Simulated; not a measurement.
# Ag2Cd4Ga2S8, a composed functional: a self-consistent calculation at fixed positions

Program: an electronic-structure code (development build), plane waves with its own PAW datasets. The cell is strained, with displaced atoms. It was generated, and needn't be a real material.

## Input

Lengths are in Å, energies in eV and positions fractional. Keys for the starting density, mixing and convergence are left out.

```yaml
crystal:
  lattice:
    - [8.086161, -0.028672, 0.018371]
    - [-0.024444, 6.982915, -0.036652]
    - [0.014899, -0.034867, 6.58104]
  atoms:
    - { symbol: Ag, position: [0.989165, 0.352266, 0.514473] }
    - { symbol: Ag, position: [0.535405, 0.663332, 0.006165] }
    - { symbol: Cd, position: [0.224904, 0.824083, 0.532055] }
    - { symbol: Cd, position: [0.247583, 0.138482, 0.017109] }
    - { symbol: Cd, position: [0.732008, 0.851577, 0.510958] }
    - { symbol: Cd, position: [0.768657, 0.186624, 0.027482] }
    - { symbol: Ga, position: [0.49764, 0.317534, 0.506174] }
    - { symbol: Ga, position: [0.051863, 0.656647, 0.006227] }
    - { symbol: S, position: [0.28105, 0.17623, 0.401789] }
    - { symbol: S, position: [0.256696, 0.824093, 0.892975] }
    - { symbol: S, position: [0.751252, 0.182262, 0.395889] }
    - { symbol: S, position: [0.777872, 0.820153, 0.885554] }
    - { symbol: S, position: [0.005531, 0.687681, 0.380698] }
    - { symbol: S, position: [0.4857, 0.327459, 0.863659] }
    - { symbol: S, position: [0.500064, 0.663607, 0.37007] }
    - { symbol: S, position: [0.002119, 0.337521, 0.929952] }
kpoints:
  mp_grid: { grid: [3, 3, 3], shift: [0.5, 0.5, 0.0] }
magnetization:
  spin_polarized: false
scf:
  occupations: { method: fermi_dirac, width: 0.014 }
  lower_state_search: "off"
hamiltonian:
  pseudopotentials: { kind: paw }
  xc: { exchange: r2scan, correlation: pbesol }
basis:
  ecutwfc: 500
```

## Result

- Free energy: -63202.2016 eV per cell, -3950.1376 eV per atom (its zero depends on the PAW datasets)
- Energy extrapolated to zero smearing: -63202.2016 eV per cell
- Valence electrons: 192
- k-points at the start of the run: 14
- Spin: not polarised

Electrons near each atom are the smooth valence density's integral over a sphere (radii in Å: Ag 1.40, Cd 1.40, Ga 1.40, S 1.32). The spheres may overlap, only waves up to 11 Å⁻¹ are summed, and the values aren't ionic charges.

| Atom | Electrons |
|---|---|
| Ag 1 | 18.05 |
| Ag 2 | 18.17 |
| Cd 3 | 18.90 |
| Cd 4 | 18.83 |
| Cd 5 | 18.79 |
| Cd 6 | 18.83 |
| Ga 7 | 12.17 |
| Ga 8 | 12.06 |
| S 9 | 5.50 |
| S 10 | 5.62 |
| S 11 | 5.53 |
| S 12 | 5.39 |
| S 13 | 5.52 |
| S 14 | 5.39 |
| S 15 | 5.39 |
| S 16 | 5.54 |

Long-wave Fourier components of the smooth valence density, as the integral over the cell of the density times exp(-iG·r), in electrons:

| h k l | d, Å | Re | Im |
|---|---|---|---|
| 1 0 0 | 8.086 | 2.71 | 0.44 |
| 0 1 0 | 6.982 | 6.18 | 0.46 |
| 0 0 1 | 6.581 | 0.37 | 0.00 |
| 1 -1 0 | 5.303 | -5.95 | 4.95 |
| 1 1 0 | 5.266 | 2.95 | -9.64 |
| 1 0 1 | 5.115 | -3.51 | -0.94 |
| 1 0 -1 | 5.093 | -10.4 | -2.76 |
| 0 1 -1 | 4.814 | 4.01 | -9.65 |
| 0 1 1 | 4.764 | -6.34 | -9.73 |
| 1 -1 1 | 4.152 | 9.12 | -0.53 |
| 1 1 -1 | 4.122 | 7.97 | -11.5 |
| 1 -1 -1 | 4.107 | 5.26 | 0.25 |
| 1 1 1 | 4.102 | 6.80 | -11.7 |
| 2 0 0 | 4.043 | -14.0 | -12.0 |

This state isn't known to be the ground state.
